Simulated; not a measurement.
# BrAg4P3, a composed functional: a self-consistent calculation at fixed positions

Program: an electronic-structure code (development build), plane waves with its own PAW datasets. The cell is a known structure type with other elements put in, at an estimated volume. It was generated, and needn't be a real material.

## Input

Lengths are in Å, energies in eV and positions fractional. Keys for the starting density, mixing and convergence are left out.

```yaml
crystal:
  lattice:
    - [4.199811, 0.0, 0.0]
    - [-2.099906, 3.637148, 0.0]
    - [-2.099906, 1.212383, 11.377587]
  atoms:
    - { symbol: Br, position: [0.5, 0.5, 0.5] }
    - { symbol: Ag, position: [0.09027, 0.90973, 0.27081] }
    - { symbol: Ag, position: [0.90973, 0.09027, 0.72919] }
    - { symbol: Ag, position: [0.30177, 0.69823, 0.90531] }
    - { symbol: Ag, position: [0.69823, 0.30177, 0.09469] }
    - { symbol: P, position: [0.22904, 0.77096, 0.68712] }
    - { symbol: P, position: [0.77096, 0.22904, 0.31288] }
    - { symbol: P, position: [0.0, 0.0, 0.0] }
kpoints:
  mp_grid: { grid: [5, 5, 2], shift: [0.0, 0.0, 0.5] }
magnetization:
  spin_polarized: false
scf:
  occupations: { method: fermi_dirac }
  lower_state_search: "off"
hamiltonian:
  pseudopotentials: { kind: paw }
  xc: { exchange: r2scan, correlation: pbe }
basis:
  ecutwfc: 500
```

## Result

- Free energy: -35480.3074 eV per cell, -4435.0384 eV per atom (its zero depends on the PAW datasets)
- Energy extrapolated to zero smearing: -35480.2201 eV per cell
- Valence electrons: 98
- k-points at the start of the run: 15
- Spin: not polarised

Electrons near each atom are the smooth valence density's integral over a sphere (radii in Å: Br 1.40, Ag 1.40, P 1.39). The spheres may overlap, only waves up to 11 Å⁻¹ are summed, and the values aren't ionic charges.

| Atom | Electrons |
|---|---|
| Br 1 | 5.93 |
| Ag 2 | 18.10 |
| Ag 3 | 18.10 |
| Ag 4 | 18.06 |
| Ag 5 | 18.06 |
| P 6 | 4.38 |
| P 7 | 4.38 |
| P 8 | 4.36 |

Long-wave Fourier components of the smooth valence density, as its integral over the cell times exp(-iG·r), in electrons:

| h k l | d, Å | Re | Im |
|---|---|---|---|
| 0 0 1 | 11.378 | 20.1 | 0.00 |
| 0 0 2 | 5.689 | -15.9 | 0.00 |
| 0 0 3 | 3.792 | 8.19 | 0.00 |
| 0 1 0 | 3.617 | 14.1 | 0.00 |
| 1 0 0 | 3.617 | 14.1 | 0.00 |
| 1 -1 -1 | 3.617 | 14.1 | 0.00 |
| 0 1 1 | 3.557 | -8.89 | 0.00 |
| 1 0 -1 | 3.557 | -8.89 | 0.00 |
| 1 -1 0 | 3.557 | -8.89 | 0.00 |
| 1 -1 -2 | 3.346 | -0.97 | 0.00 |
| 0 1 -1 | 3.346 | -0.96 | 0.00 |
| 1 0 1 | 3.346 | -0.96 | 0.00 |
| 1 0 -2 | 3.210 | -50.4 | 0.00 |
| 1 -1 1 | 3.210 | -50.4 | 0.00 |

This state isn't known to be the ground state.
